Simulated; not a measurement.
# Ag2Se4Al2, PBE: a self-consistent calculation at fixed positions

Program: an electronic-structure code (development build), plane waves with its own PAW datasets. The cell is a slab in vacuum. It was generated, and needn't be a real material.

## Input

Lengths are in Å, energies in eV and positions fractional. Keys for the starting density, mixing and convergence are left out.

```yaml
crystal:
  lattice:
    - [6.061613, 0.0, 0.0]
    - [2.876524, 6.190808, 0.0]
    - [0.0, 0.0, 13.547823]
  atoms:
    - { symbol: Ag, position: [0.941907, 0.142704, 0.125715] }
    - { symbol: Ag, position: [0.233404, 0.53584, 0.02829] }
    - { symbol: Se, position: [0.24813, 0.058412, 0.26943] }
    - { symbol: Se, position: [0.927878, 0.671812, 0.359013] }
    - { symbol: Se, position: [0.823829, 0.836651, 0.075614] }
    - { symbol: Se, position: [0.535295, 0.460775, 0.17939] }
    - { symbol: Al, position: [0.31846, 0.38058, 0.313035] }
    - { symbol: Al, position: [0.63354, 0.760252, 0.220359] }
kpoints:
  mp_grid: { grid: [4, 3, 1], shift: [0.0, 0.0, 0.0] }
magnetization:
  spin_polarized: false
scf:
  occupations: { method: fermi_dirac }
  lower_state_search: "off"
hamiltonian:
  pseudopotentials: { kind: paw }
  xc: pbe
basis:
  ecutwfc: 420
```

## Result

- Free energy: -38134.2039 eV per cell, -4766.7755 eV per atom (its zero depends on the PAW datasets)
- Energy extrapolated to zero smearing: -38134.1950 eV per cell
- Valence electrons: 108
- k-points at the start of the run: 7
- Spin: not polarised

Electrons near each atom are the smooth valence density's integral over a sphere (radii in Å: Ag 1.40, Se 1.40, Al 1.40). The spheres may overlap, only waves up to 11 Å⁻¹ are summed, and the values aren't ionic charges.

| Atom | Electrons |
|---|---|
| Ag 1 | 18.02 |
| Ag 2 | 17.92 |
| Se 3 | 15.03 |
| Se 4 | 14.98 |
| Se 5 | 15.04 |
| Se 6 | 15.14 |
| Al 7 | 1.92 |
| Al 8 | 2.12 |

Long-wave Fourier components of the smooth valence density, as its integral over the cell times exp(-iG·r), in electrons:

| h k l | d, Å | Re | Im |
|---|---|---|---|
| 0 0 1 | 13.548 | 39.6 | -70.7 |
| 0 0 2 | 6.774 | -5.23 | -28.2 |
| 0 1 0 | 6.191 | -6.92 | 7.82 |
| 0 1 1 | 5.631 | -5.64 | -5.08 |
| 0 1 -1 | 5.631 | -4.01 | -0.36 |
| 1 0 0 | 5.497 | 21.1 | -2.85 |
| 1 1 0 | 5.390 | 4.45 | 15.8 |
| 1 0 1 | 5.094 | 4.52 | -11.0 |
| 1 0 -1 | 5.094 | 3.61 | 9.25 |
| 1 1 1 | 5.008 | 15.2 | 12.2 |
| 1 1 -1 | 5.008 | 22.1 | 20.6 |
| 0 1 2 | 4.570 | -26.0 | 10.0 |
| 0 1 -2 | 4.570 | 1.27 | 17.8 |
| 0 0 3 | 4.516 | 8.24 | -21.0 |

This state isn't known to be the ground state.
